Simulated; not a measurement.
# K4F12Rh4, PBE +U: a self-consistent calculation at fixed positions

Program: an electronic-structure code (development build), plane waves with its own PAW datasets. The cell is a known structure type with other elements put in, then strained and with its atoms displaced. It was generated, and needn't be a real material.

## Input

Lengths are in Å, energies in eV and positions fractional. Keys for the starting density, mixing and convergence are left out.

```yaml
crystal:
  lattice:
    - [8.323628, 0.047812, 0.10636]
    - [0.047812, 8.194329, -0.000615]
    - [0.05318, -0.000307, 4.176991]
  atoms:
    - { symbol: K, position: [0.995217, 0.989751, 0.960549] }
    - { symbol: K, position: [0.014687, 0.496408, 0.006699] }
    - { symbol: K, position: [0.490929, 0.988785, 0.954515] }
    - { symbol: K, position: [0.510671, 0.489108, 0.963361] }
    - { symbol: F, position: [0.994708, 0.28291, 0.460707] }
    - { symbol: F, position: [0.982325, 0.754116, 0.546681] }
    - { symbol: F, position: [0.513475, 0.231132, 0.473555] }
    - { symbol: F, position: [0.500531, 0.732594, 0.513814] }
    - { symbol: F, position: [0.23889, 0.997475, 0.504735] }
    - { symbol: F, position: [0.254959, 0.490891, 0.51292] }
    - { symbol: F, position: [0.738125, 0.997663, 0.491161] }
    - { symbol: F, position: [0.748059, 0.488644, 0.501769] }
    - { symbol: F, position: [0.266483, 0.249333, 0.922061] }
    - { symbol: F, position: [0.270465, 0.748166, 0.014303] }
    - { symbol: F, position: [0.752671, 0.234742, 0.01534] }
    - { symbol: F, position: [0.752953, 0.765778, 0.99478] }
    - { symbol: Rh, position: [0.248588, 0.26586, 0.4885], spin: 1.0 }
    - { symbol: Rh, position: [0.220755, 0.760189, 0.480818], spin: 1.0 }
    - { symbol: Rh, position: [0.744996, 0.255155, 0.491342], spin: 1.0 }
    - { symbol: Rh, position: [0.726381, 0.758092, 0.533009], spin: 1.0 }
kpoints:
  mp_grid: { grid: [2, 3, 4], shift: [0.0, 0.5, 0.5] }
magnetization:
  spin_polarized: true
scf:
  occupations: { method: fermi_dirac }
hamiltonian:
  pseudopotentials: { kind: paw }
  xc: pbe
  hubbard:
    sites: [{ species: Rh, l: d, u_eff: 1.92 }]
    projectors: all-electron-ortho-atomic
basis:
  ecutwfc: 420
```

## Result

- Free energy: -41459.1414 eV per cell, -2072.9571 eV per atom (its zero depends on the PAW datasets)
- Energy extrapolated to zero smearing: -41459.1095 eV per cell
- Valence electrons: 188
- k-points at the start of the run: 12
- Spin: collinear
- Total spin moment of the cell: about 3.9 μB

Electrons near each atom are the smooth valence density's integral over a sphere (radii in Å: K 1.40, F 0.96, Rh 1.40). The spheres may overlap, only waves up to 11 Å⁻¹ are summed, and the values aren't ionic charges. The spin moments are the program's own, from other spheres that don't overlap.

| Atom | Electrons | Spin moment, μB |
|---|---|---|
| K 1 | 7.84 | 0.00 |
| K 2 | 7.83 | 0.00 |
| K 3 | 7.85 | 0.00 |
| K 4 | 7.83 | 0.00 |
| F 5 | 6.72 | 0.03 |
| F 6 | 6.75 | 0.02 |
| F 7 | 6.74 | 0.02 |
| F 8 | 6.75 | 0.01 |
| F 9 | 6.74 | 0.00 |
| F 10 | 6.79 | 0.00 |
| F 11 | 6.75 | 0.01 |
| F 12 | 6.75 | 0.01 |
| F 13 | 6.79 | 0.02 |
| F 14 | 6.72 | 0.03 |
| F 15 | 6.72 | 0.02 |
| F 16 | 6.74 | 0.02 |
| Rh 17 | 16.66 | 0.66 |
| Rh 18 | 16.34 | 0.89 |
| Rh 19 | 16.53 | 0.54 |
| Rh 20 | 16.51 | 0.62 |

Long-wave Fourier components of the smooth valence density, as its integral over the cell times exp(-iG·r), in electrons:

| h k l | d, Å | Re | Im |
|---|---|---|---|
| 1 0 0 | 8.321 | -1.51 | 1.31 |
| 0 1 0 | 8.194 | -0.11 | -0.08 |
| 1 1 0 | 5.873 | -0.76 | 3.23 |
| 1 -1 0 | 5.805 | -1.05 | 1.09 |
| 0 0 1 | 4.176 | -51.9 | 6.21 |
| 2 0 0 | 4.161 | -49.9 | -8.01 |
| 0 2 0 | 4.097 | -50.0 | 11.0 |
| 1 0 1 | 3.771 | -1.24 | -2.71 |
| 2 1 0 | 3.727 | 2.98 | 2.64 |
| 0 1 -1 | 3.721 | 6.87 | 0.04 |
| 0 1 1 | 3.720 | -2.73 | 3.29 |
| 1 0 -1 | 3.695 | 0.24 | 1.25 |
| 1 2 0 | 3.693 | 2.57 | 3.14 |
| 2 -1 0 | 3.692 | -6.40 | -1.83 |

This state isn't known to be the ground state.
